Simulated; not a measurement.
# Rh4Lu4B4, r2SCAN: a self-consistent calculation at fixed positions

Program: an electronic-structure code (development build), plane waves with its own PAW datasets. The cell is a known structure type with other elements put in, then strained and with its atoms displaced. It was generated, and needn't be a real material.

## Input

Lengths are in Å, energies in eV and positions fractional. Keys for the starting density, mixing and convergence are left out.

```yaml
crystal:
  lattice:
    - [6.270088, -0.013164, 0.00466]
    - [-0.008157, 3.888798, -0.007494]
    - [0.005129, -0.013312, 6.92772]
  atoms:
    - { symbol: Rh, position: [0.165677, 0.225327, 0.582679] }
    - { symbol: Rh, position: [0.322277, 0.727343, 0.072732] }
    - { symbol: Rh, position: [0.676622, 0.23923, 0.945525] }
    - { symbol: Rh, position: [0.831373, 0.741968, 0.438172] }
    - { symbol: Lu, position: [0.49414, 0.238474, 0.297877] }
    - { symbol: Lu, position: [0.967952, 0.763763, 0.787809] }
    - { symbol: Lu, position: [0.003818, 0.264799, 0.182394] }
    - { symbol: Lu, position: [0.498998, 0.738575, 0.688284] }
    - { symbol: B, position: [0.798495, 0.262474, 0.599257] }
    - { symbol: B, position: [0.706379, 0.718559, 0.108963] }
    - { symbol: B, position: [0.278469, 0.199937, 0.928676] }
    - { symbol: B, position: [0.198208, 0.72432, 0.385236] }
kpoints:
  mp_grid: { grid: [3, 5, 3], shift: [0.5, 0.5, 0.5] }
magnetization:
  spin_polarized: false
scf:
  occupations: { method: gaussian, width: 0.0805 }
  lower_state_search: "off"
hamiltonian:
  pseudopotentials: { kind: paw }
  xc: r2scan
basis:
  ecutwfc: 500
```

## Result

- Free energy: -85268.3138 eV per cell, -7105.6928 eV per atom (its zero depends on the PAW datasets)
- Energy extrapolated to zero smearing: -85268.3008 eV per cell
- Valence electrons: 180
- k-points at the start of the run: 23
- Spin: not polarised

Electrons near each atom are the smooth valence density's integral over a sphere (radii in Å: Rh 1.40, Lu 1.40, B 1.15). The spheres may overlap, only waves up to 11 Å⁻¹ are summed, and the values aren't ionic charges.

| Atom | Electrons |
|---|---|
| Rh 1 | 16.53 |
| Rh 2 | 16.69 |
| Rh 3 | 16.63 |
| Rh 4 | 16.67 |
| Lu 5 | 23.16 |
| Lu 6 | 23.26 |
| Lu 7 | 23.20 |
| Lu 8 | 23.07 |
| B 9 | 2.77 |
| B 10 | 2.73 |
| B 11 | 2.74 |
| B 12 | 2.68 |

Long-wave Fourier components of the smooth valence density, as its integral over the cell times exp(-iG·r), in electrons:

| h k l | d, Å | Re | Im |
|---|---|---|---|
| 0 0 1 | 6.928 | 0.39 | 0.19 |
| 1 0 0 | 6.270 | 1.71 | 3.06 |
| 1 0 1 | 4.652 | -2.57 | 3.50 |
| 1 0 -1 | 4.645 | 6.66 | -2.82 |
| 0 1 0 | 3.889 | 0.02 | 0.02 |
| 0 0 2 | 3.464 | -24.2 | -12.1 |
| 0 1 -1 | 3.397 | 44.5 | -9.53 |
| 0 1 1 | 3.385 | -47.5 | -2.91 |
| 1 -1 0 | 3.311 | 4.62 | 0.23 |
| 1 1 0 | 3.299 | -3.21 | -0.75 |
| 2 0 0 | 3.135 | 39.1 | 6.99 |
| 1 0 2 | 3.034 | -25.2 | -1.92 |
| 1 0 -2 | 3.030 | 25.2 | 4.05 |
| 1 -1 1 | 2.992 | -30.4 | 14.0 |

This state isn't known to be the ground state.
